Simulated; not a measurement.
# YNb5SiSn6, r2SCAN: a self-consistent calculation at fixed positions

Program: an electronic-structure code (development build), plane waves with its own PAW datasets. The cell is a crystal's, with a point defect. It was generated, and needn't be a real material.

## Input

Lengths are in Å, energies in eV and positions fractional. Keys for the starting density, mixing and convergence are left out.

```yaml
crystal:
  lattice:
    - [2.690158, 4.860288, -0.086232]
    - [-2.952668, 5.011849, -0.140991]
    - [0.090477, -0.216758, 9.413916]
  atoms:
    - { symbol: "Y", position: [0.996036, 0.982464, 0.503505] }
    - { symbol: Nb, position: [0.522789, 0.458752, 0.246616] }
    - { symbol: Nb, position: [0.48145, 0.999209, 0.24916] }
    - { symbol: Nb, position: [0.001463, 0.496507, 0.257989] }
    - { symbol: Nb, position: [0.992705, 0.515465, 0.747371] }
    - { symbol: Nb, position: [0.514517, 0.991656, 0.754632] }
    - { symbol: Si, position: [0.49861, 0.490977, 0.748837] }
    - { symbol: Sn, position: [0.990903, 0.025787, 0.176825] }
    - { symbol: Sn, position: [0.992426, 0.007155, 0.828931] }
    - { symbol: Sn, position: [0.680119, 0.663684, 0.00129] }
    - { symbol: Sn, position: [0.317796, 0.351506, 0.998614] }
    - { symbol: Sn, position: [0.702582, 0.645143, 0.505378] }
    - { symbol: Sn, position: [0.313779, 0.332088, 0.501689] }
kpoints:
  mp_grid: { grid: [4, 4, 2], shift: [0.5, 0.0, 0.5] }
magnetization:
  spin_polarized: false
scf:
  occupations: { method: fermi_dirac, width: 0.0142 }
  lower_state_search: "off"
hamiltonian:
  pseudopotentials: { kind: paw }
  xc: r2scan
basis:
  ecutwfc: 500
```

## Result

- Free energy: -63550.0775 eV per cell, -4888.4675 eV per atom (its zero depends on the PAW datasets)
- Energy extrapolated to zero smearing: -63550.0740 eV per cell
- Valence electrons: 164
- k-points at the start of the run: 16
- Spin: not polarised

Electrons near each atom are the smooth valence density's integral over a sphere (radii in Å: Y 1.40, Nb 1.40, Si 1.40, Sn 1.40). The spheres may overlap, only waves up to 11 Å⁻¹ are summed, and the values aren't ionic charges.

| Atom | Electrons |
|---|---|
| Y 1 | 8.87 |
| Nb 2 | 11.52 |
| Nb 3 | 11.47 |
| Nb 4 | 11.61 |
| Nb 5 | 11.57 |
| Nb 6 | 11.45 |
| Si 7 | 3.29 |
| Sn 8 | 12.53 |
| Sn 9 | 12.40 |
| Sn 10 | 12.44 |
| Sn 11 | 12.46 |
| Sn 12 | 12.59 |
| Sn 13 | 12.57 |

Long-wave Fourier components of the smooth valence density, as its integral over the cell times exp(-iG·r), in electrons:

| h k l | d, Å | Re | Im |
|---|---|---|---|
| 0 0 1 | 9.405 | 1.88 | -8.01 |
| 0 1 0 | 5.008 | -6.74 | -3.13 |
| 1 1 0 | 4.927 | -22.2 | 1.06 |
| 1 0 0 | 4.785 | 1.12 | 3.20 |
| 0 0 2 | 4.703 | -12.5 | -0.17 |
| 0 1 -1 | 4.492 | 8.15 | -7.28 |
| 1 1 -1 | 4.448 | 6.58 | 6.79 |
| 0 1 1 | 4.351 | -2.04 | 6.30 |
| 1 1 1 | 4.285 | 2.24 | -8.17 |
| 1 0 -1 | 4.277 | 0.64 | -6.95 |
| 1 0 1 | 4.252 | -1.52 | 6.79 |
| 0 1 -2 | 3.496 | -15.4 | 1.78 |
| 1 1 -2 | 3.481 | -1.42 | 1.57 |
| 1 0 -2 | 3.366 | -9.96 | -2.20 |

This state isn't known to be the ground state.
